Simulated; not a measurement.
# Si2ThOs2, a composed functional: a self-consistent calculation at fixed positions

Program: an electronic-structure code (development build), plane waves with its own PAW datasets. The cell is strained, with displaced atoms. It was generated, and needn't be a real material.

## Input

Lengths are in Å, energies in eV and positions fractional. Keys for the starting density, mixing and convergence are left out.

```yaml
crystal:
  lattice:
    - [0.012332, 4.184766, 0.036534]
    - [4.145581, 0.012332, -0.053229]
    - [2.141274, 2.055778, -4.888025]
  atoms:
    - { symbol: Si, position: [0.38597, 0.387565, 0.248095] }
    - { symbol: Si, position: [0.633315, 0.626064, 0.751134] }
    - { symbol: Th, position: [0.987108, 0.984927, 0.012183] }
    - { symbol: Os, position: [0.721443, 0.240877, 0.505786] }
    - { symbol: Os, position: [0.261059, 0.751627, 0.491395] }
kpoints:
  mp_grid: { grid: [5, 5, 4], shift: [0.5, 0.0, 0.0] }
magnetization:
  spin_polarized: false
scf:
  occupations: { method: fermi_dirac }
  lower_state_search: "off"
hamiltonian:
  pseudopotentials: { kind: paw }
  xc: { exchange: { rpbe: 0.33, pbe: 0.67 }, correlation: lda }
basis:
  ecutwfc: 420
```

## Result

- Free energy: -37604.8922 eV per cell, -7520.9784 eV per atom (its zero depends on the PAW datasets)
- Energy extrapolated to zero smearing: -37604.8502 eV per cell
- Valence electrons: 52
- k-points at the start of the run: 51
- Spin: not polarised

Electrons near each atom are the smooth valence density's integral over a sphere (radii in Å: Si 1.40, Th 1.40, Os 1.40). The spheres may overlap, only waves up to 11 Å⁻¹ are summed, and the values aren't ionic charges.

| Atom | Electrons |
|---|---|
| Si 1 | 4.24 |
| Si 2 | 4.15 |
| Th 3 | 8.63 |
| Os 4 | 15.24 |
| Os 5 | 15.22 |

Long-wave Fourier components of the smooth valence density, as its integral over the cell times exp(-iG·r), in electrons:

| h k l | d, Å | Re | Im |
|---|---|---|---|
| 0 0 1 | 4.878 | -18.1 | -0.82 |
| 1 0 0 | 3.870 | 0.30 | 0.50 |
| 0 1 1 | 3.850 | 3.50 | 0.23 |
| 1 0 1 | 3.821 | 4.91 | 0.30 |
| 0 1 0 | 3.780 | 3.74 | 0.68 |
| 1 1 1 | 2.954 | -12.0 | -1.47 |
| 1 -1 0 | 2.935 | -12.1 | -0.67 |
| 0 1 2 | 2.591 | 2.83 | -0.24 |
| 1 0 -1 | 2.590 | 6.26 | 0.49 |
| 1 -1 -1 | 2.550 | 17.5 | 0.50 |
| 1 0 2 | 2.546 | 2.96 | -0.27 |
| 1 1 2 | 2.533 | 17.4 | 1.53 |
| 0 1 -1 | 2.527 | 2.12 | 0.38 |
| 1 1 0 | 2.520 | 17.1 | 1.60 |

This state isn't known to be the ground state.
